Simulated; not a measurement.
# Cd2Sn2O4H8, a composed functional: a self-consistent calculation at fixed positions

Program: an electronic-structure code (development build), plane waves with its own PAW datasets. The cell is a known structure type with other elements put in, at an estimated volume. It was generated, and needn't be a real material.

## Input

Lengths are in Å, energies in eV and positions fractional. Keys for the starting density, mixing and convergence are left out.

```yaml
crystal:
  lattice:
    - [5.653412, 0.0, 0.0]
    - [-2.814339, 6.121631, 0.0]
    - [-0.985508, -2.934514, 6.003022]
  atoms:
    - { symbol: Cd, position: [0.13488, 0.877, 0.22314] }
    - { symbol: Cd, position: [0.86512, 0.123, 0.77686] }
    - { symbol: Sn, position: [0.81825, 0.64198, 0.48136] }
    - { symbol: Sn, position: [0.18175, 0.35802, 0.51864] }
    - { symbol: O, position: [0.38251, 0.51221, 0.2879] }
    - { symbol: O, position: [0.61749, 0.48779, 0.7121] }
    - { symbol: O, position: [0.21524, 0.7204, 0.71123] }
    - { symbol: O, position: [0.78476, 0.2796, 0.28877] }
    - { symbol: H, position: [0.382028, 0.848174, 0.733314] }
    - { symbol: H, position: [0.617972, 0.151826, 0.266686] }
    - { symbol: H, position: [0.210063, 0.74433, 0.852573] }
    - { symbol: H, position: [0.789937, 0.25567, 0.147427] }
    - { symbol: H, position: [0.274529, 0.378016, 0.152909] }
    - { symbol: H, position: [0.725471, 0.621984, 0.847091] }
    - { symbol: H, position: [0.34703, 0.632456, 0.283509] }
    - { symbol: H, position: [0.65297, 0.367544, 0.716491] }
kpoints:
  mp_grid: { grid: [4, 4, 3], shift: [0.0, 0.0, 0.0] }
magnetization:
  spin_polarized: false
scf:
  occupations: { method: fermi_dirac }
  lower_state_search: "off"
hamiltonian:
  pseudopotentials: { kind: paw }
  xc: { exchange: r2scan, correlation: pbesol }
basis:
  ecutwfc: 500
```

## Result

- Free energy: -31048.9607 eV per cell, -1940.5600 eV per atom (its zero depends on the PAW datasets)
- Energy extrapolated to zero smearing: -31048.9137 eV per cell
- Valence electrons: 100
- k-points at the start of the run: 26
- Spin: not polarised

Electrons near each atom are the smooth valence density's integral over a sphere (radii in Å: Cd 1.40, Sn 1.40, O 0.95, H 0.66). The spheres may overlap, only waves up to 11 Å⁻¹ are summed, and the values aren't ionic charges.

| Atom | Electrons |
|---|---|
| Cd 1 | 18.73 |
| Cd 2 | 18.73 |
| Sn 3 | 12.25 |
| Sn 4 | 12.25 |
| O 5 | 6.17 |
| O 6 | 6.17 |
| O 7 | 6.18 |
| O 8 | 6.18 |
| H 9 | 1.18 |
| H 10 | 1.18 |
| H 11 | 1.18 |
| H 12 | 1.18 |
| H 13 | 1.18 |
| H 14 | 1.18 |
| H 15 | 1.18 |
| H 16 | 1.18 |

Long-wave Fourier components of the smooth valence density, as its integral over the cell times exp(-iG·r), in electrons:

| h k l | d, Å | Re | Im |
|---|---|---|---|
| 0 0 1 | 6.003 | -21.4 | 0.00 |
| 0 1 0 | 5.500 | -3.38 | 0.00 |
| 0 1 -1 | 5.407 | 6.48 | 0.00 |
| 1 -1 0 | 5.120 | 2.93 | 0.00 |
| 1 0 0 | 4.843 | 24.3 | 0.00 |
| 1 0 -1 | 4.590 | 16.0 | 0.00 |
| 1 -1 1 | 4.010 | -32.4 | 0.00 |
| 1 -1 -1 | 3.791 | 15.2 | 0.00 |
| 0 1 1 | 3.382 | 28.4 | 0.00 |
| 0 1 -2 | 3.318 | -25.3 | 0.00 |
| 1 1 -1 | 3.306 | 16.9 | 0.00 |
| 1 0 1 | 3.274 | -19.4 | 0.00 |
| 1 -2 1 | 3.207 | -23.0 | 0.00 |
| 1 -2 0 | 3.166 | -42.2 | 0.00 |

This state isn't known to be the ground state.
